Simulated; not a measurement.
# AgCd2Au, PBE: a self-consistent calculation at fixed positions

Program: an electronic-structure code (development build), plane waves with its own PAW datasets. The cell is strained, with displaced atoms. It was generated, and needn't be a real material.

## Input

Lengths are in Å, energies in eV and positions fractional. Keys for the starting density, mixing and convergence are left out.

```yaml
crystal:
  lattice:
    - [0.007489, 3.355846, 3.331432]
    - [3.350828, 0.011483, 3.327437]
    - [3.349117, 3.35014, 0.013194]
  atoms:
    - { symbol: Ag, position: [0.002366, 0.991418, 0.012415] }
    - { symbol: Cd, position: [0.236055, 0.251665, 0.257944] }
    - { symbol: Cd, position: [0.765002, 0.764716, 0.740686] }
    - { symbol: Au, position: [0.487322, 0.506349, 0.507664] }
kpoints:
  mp_grid: { grid: [5, 5, 5], shift: [0.5, 0.5, 0.5] }
magnetization:
  spin_polarized: false
scf:
  occupations: { method: fermi_dirac }
  lower_state_search: "off"
hamiltonian:
  pseudopotentials: { kind: paw }
  xc: pbe
basis:
  ecutwfc: 420
```

## Result

- Free energy: -37249.2775 eV per cell, -9312.3194 eV per atom (its zero depends on the PAW datasets)
- Energy extrapolated to zero smearing: -37249.2570 eV per cell
- Valence electrons: 78
- k-points at the start of the run: 63
- Spin: not polarised

Electrons near each atom are the smooth valence density's integral over a sphere (radii in Å: Ag 1.40, Cd 1.40, Au 1.40). The spheres may overlap, only waves up to 11 Å⁻¹ are summed, and the values aren't ionic charges.

| Atom | Electrons |
|---|---|
| Ag 1 | 18.08 |
| Cd 2 | 18.80 |
| Cd 3 | 18.80 |
| Au 4 | 17.85 |

Long-wave Fourier components of the smooth valence density, as its integral over the cell times exp(-iG·r), in electrons:

| h k l | d, Å | Re | Im |
|---|---|---|---|
| 1 1 1 | 3.868 | -1.80 | -0.33 |
| 1 0 0 | 3.856 | 3.47 | -1.35 |
| 0 1 0 | 3.850 | 1.87 | 1.29 |
| 0 0 1 | 3.847 | -1.08 | -0.47 |
| 1 0 1 | 3.347 | -2.45 | -0.89 |
| 0 1 1 | 3.346 | -2.42 | -0.10 |
| 1 1 0 | 3.323 | -2.14 | 2.60 |
| 1 1 2 | 2.369 | 41.3 | -2.73 |
| 1 -1 0 | 2.365 | 41.2 | 1.44 |
| 2 1 1 | 2.364 | 41.0 | -1.08 |
| 1 2 1 | 2.361 | 41.0 | -2.52 |
| 1 0 -1 | 2.355 | 40.9 | 1.62 |
| 0 1 -1 | 2.352 | 40.9 | 0.19 |
| 2 1 2 | 2.021 | 3.39 | -1.39 |

This state isn't known to be the ground state.
